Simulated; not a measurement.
# Ir10P5, PBE: a self-consistent calculation at fixed positions

Program: an electronic-structure code (development build), plane waves with its own PAW datasets. The cell is a slab in vacuum. It was generated, and needn't be a real material.

## Input

Lengths are in Å, energies in eV and positions fractional. Keys for the starting density, mixing and convergence are left out.

```yaml
crystal:
  lattice:
    - [3.891641, 0.0, 0.0]
    - [-1.725998, 3.261983, 0.0]
    - [0.0, 0.0, 33.26438404]
  atoms:
    - { symbol: Ir, position: [0.258973, 0.706815, 0.26987254] }
    - { symbol: Ir, position: [0.64418, 0.364796, 0.36911325] }
    - { symbol: Ir, position: [0.103562, 0.104841, 0.46351234] }
    - { symbol: Ir, position: [0.45385, 0.679783, 0.56165221] }
    - { symbol: Ir, position: [0.78467, 0.452315, 0.65142511] }
    - { symbol: Ir, position: [0.999689, 0.078507, 0.31784325] }
    - { symbol: Ir, position: [0.303277, 0.683634, 0.41636176] }
    - { symbol: Ir, position: [0.721368, 0.371655, 0.50764762] }
    - { symbol: Ir, position: [0.09743, 0.008485, 0.60687609] }
    - { symbol: Ir, position: [0.480948, 0.769396, 0.71341801] }
    - { symbol: P, position: [0.30565, 0.692096, 0.34259569] }
    - { symbol: P, position: [0.757018, 0.374453, 0.44353298] }
    - { symbol: P, position: [0.060989, 0.03273, 0.53285705] }
    - { symbol: P, position: [0.448675, 0.750632, 0.63129885] }
    - { symbol: P, position: [0.759492, 0.360689, 0.73012746] }
kpoints:
  mp_grid: { grid: [5, 6, 1], shift: [0.5, 0.0, 0.0] }
magnetization:
  spin_polarized: false
scf:
  occupations: { method: fermi_dirac }
hamiltonian:
  pseudopotentials: { kind: paw }
  xc: pbe
basis:
  ecutwfc: 420
efield:
  axis: 3
  dipole_correction: true
```

## Result

- Free energy: -123127.1585 eV per cell, -8208.4772 eV per atom (its zero depends on the PAW datasets)
- Energy extrapolated to zero smearing: -123127.0217 eV per cell
- Valence electrons: 195
- k-points at the start of the run: 16
- Spin: not polarised

Electrons near each atom are the smooth valence density's integral over a sphere (radii in Å: Ir 1.40, P 1.39). The spheres may overlap, only waves up to 11 Å⁻¹ are summed, and the values aren't ionic charges.

| Atom | Electrons |
|---|---|
| Ir 1 | 15.75 |
| Ir 2 | 16.37 |
| Ir 3 | 16.86 |
| Ir 4 | 16.49 |
| Ir 5 | 16.52 |
| Ir 6 | 16.31 |
| Ir 7 | 16.66 |
| Ir 8 | 16.72 |
| Ir 9 | 16.72 |
| Ir 10 | 16.29 |
| P 11 | 5.96 |
| P 12 | 6.73 |
| P 13 | 5.90 |
| P 14 | 6.23 |
| P 15 | 5.39 |

Long-wave Fourier components of the smooth valence density, as its integral over the cell times exp(-iG·r), in electrons:

| h k l | d, Å | Re | Im |
|---|---|---|---|
| 0 0 1 | 33.264 | -127 | -5.23 |
| 0 0 2 | 16.632 | 7.86 | 2.15 |
| 0 0 3 | 11.088 | 36.0 | 3.48 |
| 0 0 4 | 8.316 | -3.30 | -2.20 |
| 0 0 5 | 6.653 | -17.4 | -4.04 |
| 0 0 6 | 5.544 | -1.94 | 7.49 |
| 0 0 7 | 4.752 | 12.9 | -6.93 |
| 0 0 8 | 4.158 | 4.99 | 4.51 |
| 0 0 9 | 3.696 | -14.8 | 0.93 |
| 1 0 0 | 3.440 | -3.92 | -7.85 |
| 1 0 1 | 3.421 | -16.5 | -10.2 |
| 1 0 -1 | 3.421 | 17.0 | 14.6 |
| 1 0 2 | 3.369 | 12.2 | 7.37 |
| 1 0 -2 | 3.369 | -4.65 | -0.91 |

This state isn't known to be the ground state.
